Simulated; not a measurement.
# HgF6BiCs2, LDA with spin-orbit coupling: a self-consistent calculation at fixed positions

Program: an electronic-structure code (development build), plane waves with its own PAW datasets. The cell is a known structure type with other elements put in, then strained and with its atoms displaced. It was generated, and needn't be a real material.

## Input

Lengths are in Å, energies in eV and positions fractional. Keys for the starting density, mixing and convergence are left out.

```yaml
crystal:
  lattice:
    - [0.001627, 4.630178, 4.616149]
    - [4.599974, 0.012571, 4.605205]
    - [4.563521, 4.582781, 0.049024]
  atoms:
    - { symbol: Hg, position: [0.5092, 0.504323, 0.490847] }
    - { symbol: F, position: [0.767095, 0.237542, 0.232055] }
    - { symbol: F, position: [0.241864, 0.771989, 0.217884] }
    - { symbol: F, position: [0.227636, 0.764619, 0.772104] }
    - { symbol: F, position: [0.768131, 0.227196, 0.767303] }
    - { symbol: F, position: [0.217302, 0.233488, 0.778444] }
    - { symbol: F, position: [0.773929, 0.764969, 0.224809] }
    - { symbol: Bi, position: [0.997563, 0.996566, 0.005314] }
    - { symbol: Cs, position: [0.248801, 0.254964, 0.249089] }
    - { symbol: Cs, position: [0.751778, 0.74391, 0.745246] }
kpoints:
  mp_grid: { grid: [4, 4, 4], shift: [0.5, 0.5, 0.5] }
magnetization:
  noncollinear: true
  spin_orbit: true
scf:
  occupations: { method: fermi_dirac, width: 0.0617 }
hamiltonian:
  pseudopotentials: { kind: paw_fr }
  xc: lda
basis:
  ecutwfc: 420
```

## Result

- Free energy: -41472.0067 eV per cell, -4147.2007 eV per atom (its zero depends on the PAW datasets)
- Energy extrapolated to zero smearing: -41471.9907 eV per cell
- Valence electrons: 95
- k-points at the start of the run: 32
- Spin: spinor wavefunctions, with every site's spin moment under 0.01 μB

Electrons near each atom are the smooth valence density's integral over a sphere (radii in Å: Hg 1.40, F 0.96, Bi 1.40, Cs 1.40). The spheres may overlap, only waves up to 11 Å⁻¹ are summed, and the values aren't ionic charges.

| Atom | Electrons |
|---|---|
| Hg 1 | 18.47 |
| F 2 | 6.67 |
| F 3 | 6.68 |
| F 4 | 6.67 |
| F 5 | 6.67 |
| F 6 | 6.68 |
| F 7 | 6.69 |
| Bi 8 | 13.11 |
| Cs 9 | 6.67 |
| Cs 10 | 6.67 |

Long-wave Fourier components of the smooth valence density, as its integral over the cell times exp(-iG·r), in electrons:

| h k l | d, Å | Re | Im |
|---|---|---|---|
| 1 1 1 | 5.323 | -1.04 | 0.56 |
| 1 0 0 | 5.321 | -0.15 | 1.20 |
| 0 1 0 | 5.304 | -1.49 | 0.69 |
| 0 0 1 | 5.248 | 0.43 | -1.27 |
| 1 0 1 | 4.600 | 29.3 | -0.29 |
| 1 1 0 | 4.586 | 29.3 | -1.61 |
| 0 1 1 | 4.581 | 29.2 | 0.93 |
| 2 1 1 | 3.269 | 18.1 | -1.07 |
| 1 -1 0 | 3.258 | 17.9 | -0.10 |
| 1 2 1 | 3.255 | 17.7 | -0.31 |
| 1 1 2 | 3.233 | 17.8 | 0.01 |
| 1 0 -1 | 3.227 | 18.0 | -2.84 |
| 0 1 -1 | 3.227 | 18.0 | -0.36 |
| 2 0 1 | 2.786 | -4.55 | 0.82 |

This state isn't known to be the ground state.
